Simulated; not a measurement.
# Bi8Ba4, PBE with spin-orbit coupling: a self-consistent calculation at fixed positions

Program: an electronic-structure code (development build), plane waves with its own PAW datasets. The cell is a known structure type with other elements put in, at an estimated volume. It was generated, and needn't be a real material.

## Input

Lengths are in Å, energies in eV and positions fractional. Keys for the starting density, mixing and convergence are left out.

```yaml
crystal:
  lattice:
    - [6.626897, 0.0, 0.0]
    - [-3.313448, 5.739062, 0.0]
    - [0.0, 0.0, 10.706518]
  atoms:
    - { symbol: Bi, position: [0.833, 0.666, 0.25] }
    - { symbol: Bi, position: [0.167, 0.833, 0.75] }
    - { symbol: Bi, position: [0.334, 0.167, 0.25] }
    - { symbol: Bi, position: [0.167, 0.334, 0.75] }
    - { symbol: Bi, position: [0.833, 0.167, 0.25] }
    - { symbol: Bi, position: [0.666, 0.833, 0.75] }
    - { symbol: Ba, position: [0.3333, 0.6667, 0.063] }
    - { symbol: Ba, position: [0.6666, 0.3333, 0.563] }
    - { symbol: Ba, position: [0.3333, 0.6667, 0.437] }
    - { symbol: Ba, position: [0.6667, 0.3334, 0.937] }
    - { symbol: Bi, position: [0.0, 0.0, 0.0] }
    - { symbol: Bi, position: [0.0, 0.0, 0.5] }
kpoints:
  mp_grid: { grid: [3, 3, 2], shift: [0.0, 0.0, 0.0] }
magnetization:
  noncollinear: true
  spin_orbit: true
scf:
  occupations: { method: fermi_dirac }
hamiltonian:
  pseudopotentials: { kind: paw_fr }
  xc: pbe
basis:
  ecutwfc: 420
```

## Result

- Free energy: -123330.0858 eV per cell, -10277.5072 eV per atom (its zero depends on the PAW datasets)
- Energy extrapolated to zero smearing: -123329.9397 eV per cell
- Valence electrons: 160
- k-points at the start of the run: 8
- Spin: spinor wavefunctions, with every site's spin moment under 0.01 μB

Electrons near each atom are the smooth valence density's integral over a sphere (radii in Å: Bi 1.40, Ba 1.40). The spheres may overlap, only waves up to 11 Å⁻¹ are summed, and the values aren't ionic charges.

| Atom | Electrons |
|---|---|
| Bi 1 | 12.92 |
| Bi 2 | 12.92 |
| Bi 3 | 12.92 |
| Bi 4 | 12.92 |
| Bi 5 | 12.92 |
| Bi 6 | 12.92 |
| Ba 7 | 7.37 |
| Ba 8 | 7.37 |
| Ba 9 | 7.37 |
| Ba 10 | 7.37 |
| Bi 11 | 12.92 |
| Bi 12 | 12.92 |

Long-wave Fourier components of the smooth valence density, as its integral over the cell times exp(-iG·r), in electrons:

| h k l | d, Å | Re | Im |
|---|---|---|---|
| 0 1 0 | 5.739 | 22.7 | 0.00 |
| 1 0 0 | 5.739 | 22.7 | 0.00 |
| 1 -1 0 | 5.739 | 22.7 | 0.00 |
| 0 0 2 | 5.353 | -29.1 | 0.00 |
| 0 1 1 | 5.058 | -11.8 | 0.00 |
| 0 1 -1 | 5.058 | 11.8 | 0.00 |
| 1 0 1 | 5.058 | 11.8 | 0.00 |
| 1 0 -1 | 5.058 | -11.8 | 0.00 |
| 1 -1 1 | 5.058 | -11.8 | 0.00 |
| 1 -1 -1 | 5.058 | 11.8 | 0.00 |
| 0 1 2 | 3.915 | 3.29 | 0.00 |
| 0 1 -2 | 3.915 | 3.29 | 0.00 |
| 1 0 2 | 3.915 | 3.29 | 0.00 |
| 1 0 -2 | 3.915 | 3.29 | 0.00 |

This state isn't known to be the ground state.
